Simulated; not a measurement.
# OCBH, r2SCAN: a self-consistent calculation at fixed positions

Program: an electronic-structure code (development build), plane waves with its own PAW datasets. The system is an isolated atom, molecule or cluster in a periodic box.

## Input

Lengths are in Å, energies in eV and positions fractional. Keys for the starting density, mixing and convergence are left out.

```yaml
crystal:
  lattice:
    - [11.90541, 0.0, 0.0]
    - [0.0, 13.163174, 0.0]
    - [0.0, 0.0, 11.179213]
  atoms:
    - { symbol: O, position: [0.433322166, 0.5506329, 0.46147061] }
    - { symbol: C, position: [0.50309211, 0.470435906, 0.487502143] }
    - { symbol: B, position: [0.566677834, 0.391917491, 0.498115092] }
    - { symbol: H, position: [0.469342203, 0.608082509, 0.53852939] }
kpoints:
  mp_grid: { grid: [1, 1, 1], shift: [0.0, 0.0, 0.0] }
magnetization:
  spin_polarized: false
scf:
  occupations: { method: fermi_dirac, width: 0.0372 }
  lower_state_search: "off"
hamiltonian:
  pseudopotentials: { kind: paw }
  xc: r2scan
basis:
  ecutwfc: 500
```

## Result

- Free energy: -982.7386 eV per cell, -245.6847 eV per atom (its zero depends on the PAW datasets)
- Energy extrapolated to zero smearing: -982.6885 eV per cell
- Valence electrons: 14
- k-points at the start of the run: 1
- Spin: not polarised

Electrons near each atom are the smooth valence density's integral over a sphere (radii in Å: O 0.95, C 1.06, B 1.15, H 0.66). The spheres may overlap, only waves up to 11 Å⁻¹ are summed, and the values aren't ionic charges.

| Atom | Electrons |
|---|---|
| O 1 | 5.73 |
| C 2 | 4.45 |
| B 3 | 3.11 |
| H 4 | 0.59 |

Long-wave Fourier components of the smooth valence density, as its integral over the cell times exp(-iG·r), in electrons:

| h k l | d, Å | Re | Im |
|---|---|---|---|
| 0 1 0 | 13.163 | -12.4 | -0.27 |
| 1 0 0 | 11.905 | -12.7 | -1.29 |
| 0 0 1 | 11.179 | -13.2 | -1.63 |
| 1 1 0 | 8.830 | 12.9 | 1.61 |
| 1 -1 0 | 8.830 | 9.69 | 1.22 |
| 0 1 1 | 8.521 | 12.0 | 1.75 |
| 0 1 -1 | 8.521 | 11.5 | -1.29 |
| 1 0 1 | 8.149 | 11.4 | 2.71 |
| 1 0 -1 | 8.149 | 12.5 | -0.24 |
| 1 1 1 | 6.929 | -11.9 | -3.06 |
| 1 1 -1 | 6.929 | -12.5 | 0.02 |
| 1 -1 1 | 6.929 | -8.44 | -2.39 |
| 1 -1 -1 | 6.929 | -9.92 | 0.03 |
| 0 2 0 | 6.582 | 8.57 | -0.24 |

This state isn't known to be the ground state.
